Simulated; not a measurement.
# NbMoF6, PBE with spin-orbit coupling: a self-consistent calculation at fixed positions

Program: an electronic-structure code (development build), plane waves with its own PAW datasets. The cell is a known structure type with other elements put in, at an estimated volume. It was generated, and needn't be a real material.

## Input

Lengths are in Å, energies in eV and positions fractional. Keys for the starting density, mixing and convergence are left out.

```yaml
crystal:
  lattice:
    - [0.0, 5.652315, 0.0]
    - [5.652315, 0.0, 0.0]
    - [2.826158, 2.826158, -4.31203]
  atoms:
    - { symbol: Nb, position: [0.0, 0.0, 0.0], spin: 1, spin_axis: [0.48068, 0.48068, -0.73341] }
    - { symbol: Mo, position: [0.5, 0.5, 0.0], spin: -2, spin_axis: [0.48068, 0.48068, -0.73341] }
    - { symbol: F, position: [0.244, 0.244, 0.0] }
    - { symbol: F, position: [0.244, 0.756, 0.0] }
    - { symbol: F, position: [0.756, 0.756, 0.0] }
    - { symbol: F, position: [0.756, 0.244, 0.0] }
    - { symbol: F, position: [0.216, 0.216, 0.568] }
    - { symbol: F, position: [0.784, 0.784, 0.432] }
kpoints:
  mp_grid: { grid: [4, 4, 4], shift: [0.0, 0.0, 0.0] }
magnetization:
  noncollinear: true
  spin_orbit: true
scf:
  occupations: { method: fermi_dirac, width: 0.0185 }
hamiltonian:
  pseudopotentials: { kind: paw_fr }
  xc: pbe
basis:
  ecutwfc: 420
```

## Result

- Free energy: -14362.3786 eV per cell, -1795.2973 eV per atom (its zero depends on the PAW datasets)
- Energy extrapolated to zero smearing: -14362.3768 eV per cell
- Valence electrons: 69
- k-points at the start of the run: 24
- Spin: spinor wavefunctions
- Total spin moment of the cell: about (0.0, 0.0, 2.7) μB

Electrons near each atom are the smooth valence density's integral over a sphere (radii in Å: Nb 1.40, Mo 1.40, F 0.96). The spheres may overlap, only waves up to 11 Å⁻¹ are summed, and the values aren't ionic charges. The spin moments are the program's own, under a smooth weight round each atom that overlaps its neighbours', so an atom can show some of a neighbour's spin and they needn't add up to the total.

| Atom | Electrons | Spin moment (x, y, z), μB |
|---|---|---|
| Nb 1 | 12.44 | 0.00, 0.00, -0.53 |
| Mo 2 | 12.63 | 0.00, 0.00, 2.37 |
| F 3 | 6.79 | 0.00, 0.00, 0.08 |
| F 4 | 6.79 | 0.00, 0.00, 0.08 |
| F 5 | 6.79 | 0.00, 0.00, 0.08 |
| F 6 | 6.79 | 0.00, 0.00, 0.08 |
| F 7 | 6.77 | 0.00, 0.00, 0.08 |
| F 8 | 6.77 | 0.00, 0.00, 0.08 |

Long-wave Fourier components of the smooth valence density, as its integral over the cell times exp(-iG·r), in electrons:

| h k l | d, Å | Re | Im |
|---|---|---|---|
| 0 1 1 | 4.727 | 2.49 | 0.00 |
| 1 0 1 | 4.727 | 2.49 | 0.00 |
| 0 1 0 | 4.727 | 2.49 | 0.00 |
| 1 0 0 | 4.727 | 2.49 | 0.00 |
| 0 0 1 | 4.312 | 32.6 | 0.00 |
| 1 -1 0 | 3.997 | 30.5 | 0.00 |
| 1 1 1 | 3.997 | 30.5 | 0.00 |
| 1 1 2 | 2.931 | 4.27 | 0.00 |
| 1 -1 1 | 2.931 | 4.27 | 0.00 |
| 1 -1 -1 | 2.931 | 4.27 | 0.00 |
| 1 1 0 | 2.931 | 4.27 | 0.00 |
| 0 2 1 | 2.826 | 3.07 | 0.00 |
| 2 0 1 | 2.826 | 3.07 | 0.00 |
| 0 1 2 | 2.562 | -6.01 | 0.00 |

This state isn't known to be the ground state.
